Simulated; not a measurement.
# PbVO3, a composed functional: a self-consistent calculation at fixed positions

Program: an electronic-structure code (development build), plane waves with its own PAW datasets. The cell is a known structure type with other elements put in, at an estimated volume. It was generated, and needn't be a real material.

## Input

Lengths are in Å, energies in eV and positions fractional. Keys for the starting density, mixing and convergence are left out.

```yaml
crystal:
  lattice:
    - [3.87699022, 0.0, 0.0]
    - [0.0, 3.87699022, 0.0]
    - [0.0, 0.0, 4.0563494]
  atoms:
    - { symbol: Pb, position: [0.0, 0.0, 0.0], spin: 0.0 }
    - { symbol: V, position: [0.5, 0.5, 0.5325], spin: 2.0 }
    - { symbol: O, position: [0.5, 0.5, 0.096], spin: 0.0 }
    - { symbol: O, position: [0.5, 0.0, 0.596], spin: 0.0 }
    - { symbol: O, position: [0.0, 0.5, 0.596], spin: 0.0 }
kpoints:
  mp_grid: { grid: [5, 5, 5], shift: [0, 0, 0] }
magnetization:
  spin_polarized: true
scf:
  occupations: { method: fermi_dirac }
hamiltonian:
  pseudopotentials: { kind: paw }
  xc:
    exchange: hjs_pbesol
    correlation: pbesol
    exx: { coeff: 0.306, omega: 0.239 }
basis:
  ecutwfc: 420
```

## Result

- Free energy: -16391.4875 eV per cell, -3278.2975 eV per atom (its zero depends on the PAW datasets)
- Energy extrapolated to zero smearing: -16391.4875 eV per cell
- Valence electrons: 45
- k-points at the start of the run: 18
- Spin: collinear
- Total spin moment of the cell: about 1.0 μB

Electrons near each atom are the smooth valence density's integral over a sphere (radii in Å: Pb 1.40, V 1.40, O 0.95). The spheres may overlap, only waves up to 11 Å⁻¹ are summed, and the values aren't ionic charges. The spin moments are the program's own, from other spheres that don't overlap.

| Atom | Electrons | Spin moment, μB |
|---|---|---|
| Pb 1 | 11.81 | 0.00 |
| V 2 | 13.19 | 0.77 |
| O 3 | 5.71 | -0.07 |
| O 4 | 5.74 | 0.02 |
| O 5 | 5.74 | 0.02 |

Long-wave Fourier components of the smooth valence density, as its integral over the cell times exp(-iG·r), in electrons:

| h k l | d, Å | Re | Im |
|---|---|---|---|
| 0 0 1 | 4.056 | -4.34 | 4.85 |
| 0 1 0 | 3.877 | -5.25 | 0.00 |
| 1 0 0 | 3.877 | -5.25 | 0.00 |
| 0 1 1 | 2.803 | 11.0 | 0.88 |
| 0 1 -1 | 2.803 | 11.0 | -0.88 |
| 1 0 1 | 2.803 | 11.0 | 0.88 |
| 1 0 -1 | 2.803 | 11.0 | -0.88 |
| 1 1 0 | 2.741 | 10.0 | 0.00 |
| 1 -1 0 | 2.741 | 10.0 | 0.00 |
| 1 1 1 | 2.271 | 7.78 | -4.83 |
| 1 1 -1 | 2.271 | 7.78 | 4.83 |
| 1 -1 1 | 2.271 | 7.78 | -4.83 |
| 1 -1 -1 | 2.271 | 7.78 | 4.83 |
| 0 0 2 | 2.028 | 13.0 | -11.1 |

This state isn't known to be the ground state.
